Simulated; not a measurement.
# Ca2H2Br2BLiGa, a composed functional: a self-consistent calculation at fixed positions

Program: an electronic-structure code (development build), plane waves with its own PAW datasets. The cell is a stack of two films. It was generated, and needn't be a real material.

## Input

Lengths are in Å, energies in eV and positions fractional. Keys for the starting density, mixing and convergence are left out.

```yaml
crystal:
  lattice:
    - [4.168241, 0.10045, -0.018822]
    - [0.10045, 4.157207, 0.039851]
    - [-0.050514, 0.106952, 11.332188]
  atoms:
    - { symbol: Ca, position: [0.855597, 0.033756, 0.436175] }
    - { symbol: Ca, position: [0.348953, 0.542778, 0.2323] }
    - { symbol: H, position: [0.843701, 0.578598, 0.330105] }
    - { symbol: H, position: [0.372866, 0.059602, 0.333443] }
    - { symbol: Br, position: [0.857271, 0.054249, 0.127172] }
    - { symbol: Br, position: [0.33608, 0.577578, 0.547725] }
    - { symbol: B, position: [0.902691, 0.905658, 0.891922] }
    - { symbol: Li, position: [0.368492, 0.437453, 0.886722] }
    - { symbol: Ga, position: [0.408407, 0.877192, 0.765635] }
kpoints:
  mp_grid: { grid: [4, 4, 2], shift: [0.0, 0.5, 0.0] }
magnetization:
  spin_polarized: false
scf:
  occupations: { method: fermi_dirac }
  lower_state_search: "off"
hamiltonian:
  pseudopotentials: { kind: paw }
  xc: { exchange: slater, correlation: none }
basis:
  ecutwfc: 420
```

## Result

- Free energy: -12673.9910 eV per cell, -1408.2212 eV per atom (its zero depends on the PAW datasets)
- Energy extrapolated to zero smearing: -12673.9360 eV per cell
- Valence electrons: 55
- k-points at the start of the run: 16
- Spin: not polarised

Electrons near each atom are the smooth valence density's integral over a sphere (radii in Å: Ca 1.40, H 0.66, Br 1.40, B 1.15, Li 1.40, Ga 1.40). The spheres may overlap, only waves up to 11 Å⁻¹ are summed, and the values aren't ionic charges.

| Atom | Electrons |
|---|---|
| Ca 1 | 8.38 |
| Ca 2 | 8.38 |
| H 3 | 0.62 |
| H 4 | 0.62 |
| Br 5 | 6.00 |
| Br 6 | 6.02 |
| B 7 | 2.07 |
| Li 8 | 2.60 |
| Ga 9 | 11.79 |

Long-wave Fourier components of the smooth valence density, as its integral over the cell times exp(-iG·r), in electrons:

| h k l | d, Å | Re | Im |
|---|---|---|---|
| 0 0 1 | 11.330 | -4.68 | -1.32 |
| 0 0 2 | 5.665 | -9.44 | 4.32 |
| 1 0 0 | 4.165 | -8.01 | -6.53 |
| 0 1 0 | 4.153 | 7.52 | 8.66 |
| 0 1 1 | 3.924 | -7.56 | 6.42 |
| 1 0 -1 | 3.921 | -7.04 | 7.96 |
| 1 0 1 | 3.897 | 4.93 | -9.30 |
| 0 1 -1 | 3.875 | 7.34 | -7.32 |
| 0 0 3 | 3.777 | -13.0 | -5.81 |
| 0 1 2 | 3.381 | 0.02 | -2.69 |
| 1 0 -2 | 3.371 | 14.4 | 10.1 |
| 1 0 2 | 3.340 | 10.5 | 11.0 |
| 0 1 -2 | 3.319 | 1.00 | -12.3 |
| 1 1 0 | 3.014 | 11.1 | 3.28 |

This state isn't known to be the ground state.
